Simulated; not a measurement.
# Rh2Si2, a composed functional: a self-consistent calculation at fixed positions

Program: an electronic-structure code (development build), plane waves with its own PAW datasets. The cell is a crystal's, with a point defect. It was generated, and needn't be a real material.

## Input

Lengths are in Å, energies in eV and positions fractional. Keys for the starting density, mixing and convergence are left out.

```yaml
crystal:
  lattice:
    - [0.00922, 3.966834, -0.003395]
    - [3.929752, 0.00922, -0.013441]
    - [1.986078, 1.992218, -4.848947]
  atoms:
    - { symbol: Rh, position: [0.764938, 0.335111, 0.51359] }
    - { symbol: Rh, position: [0.244546, 0.715882, 0.461561] }
    - { symbol: Si, position: [0.444026, 0.344191, 0.19871] }
    - { symbol: Si, position: [0.705485, 0.639255, 0.719625] }
kpoints:
  mp_grid: { grid: [5, 5, 4], shift: [0.0, 0.0, 0.5] }
magnetization:
  spin_polarized: false
scf:
  occupations: { method: gaussian, width: 0.0128 }
  lower_state_search: "off"
hamiltonian:
  pseudopotentials: { kind: paw }
  xc: { exchange: { b88: 0.87, rpw86: 0.13 }, correlation: vwn5 }
basis:
  ecutwfc: 420
```

## Result

- Free energy: -14254.9005 eV per cell, -3563.7251 eV per atom (its zero depends on the PAW datasets)
- Energy extrapolated to zero smearing: -14254.9005 eV per cell
- Valence electrons: 42
- k-points at the start of the run: 50
- Spin: not polarised

Electrons near each atom are the smooth valence density's integral over a sphere (radii in Å: Rh 1.40, Si 1.40). The spheres may overlap, only waves up to 11 Å⁻¹ are summed, and the values aren't ionic charges.

| Atom | Electrons |
|---|---|
| Rh 1 | 16.97 |
| Rh 2 | 16.92 |
| Si 3 | 3.61 |
| Si 4 | 5.18 |

Long-wave Fourier components of the smooth valence density, as its integral over the cell times exp(-iG·r), in electrons:

| h k l | d, Å | Re | Im |
|---|---|---|---|
| 0 0 1 | 4.840 | -27.4 | -2.05 |
| 1 0 1 | 3.673 | -8.22 | 0.25 |
| 1 0 0 | 3.668 | -0.44 | 1.02 |
| 0 1 1 | 3.650 | 10.1 | -1.94 |
| 0 1 0 | 3.632 | -10.9 | 1.39 |
| 1 1 1 | 2.798 | -14.8 | 1.62 |
| 1 -1 0 | 2.785 | -17.5 | -3.56 |
| 1 0 2 | 2.505 | 7.58 | 0.88 |
| 0 1 2 | 2.502 | -11.1 | 0.45 |
| 1 0 -1 | 2.501 | 2.39 | -0.76 |
| 0 1 -1 | 2.486 | 4.49 | -0.99 |
| 1 1 2 | 2.429 | 12.8 | -0.43 |
| 0 0 2 | 2.420 | 15.4 | 2.06 |
| 1 -1 -1 | 2.418 | 15.4 | 0.80 |

This state isn't known to be the ground state.
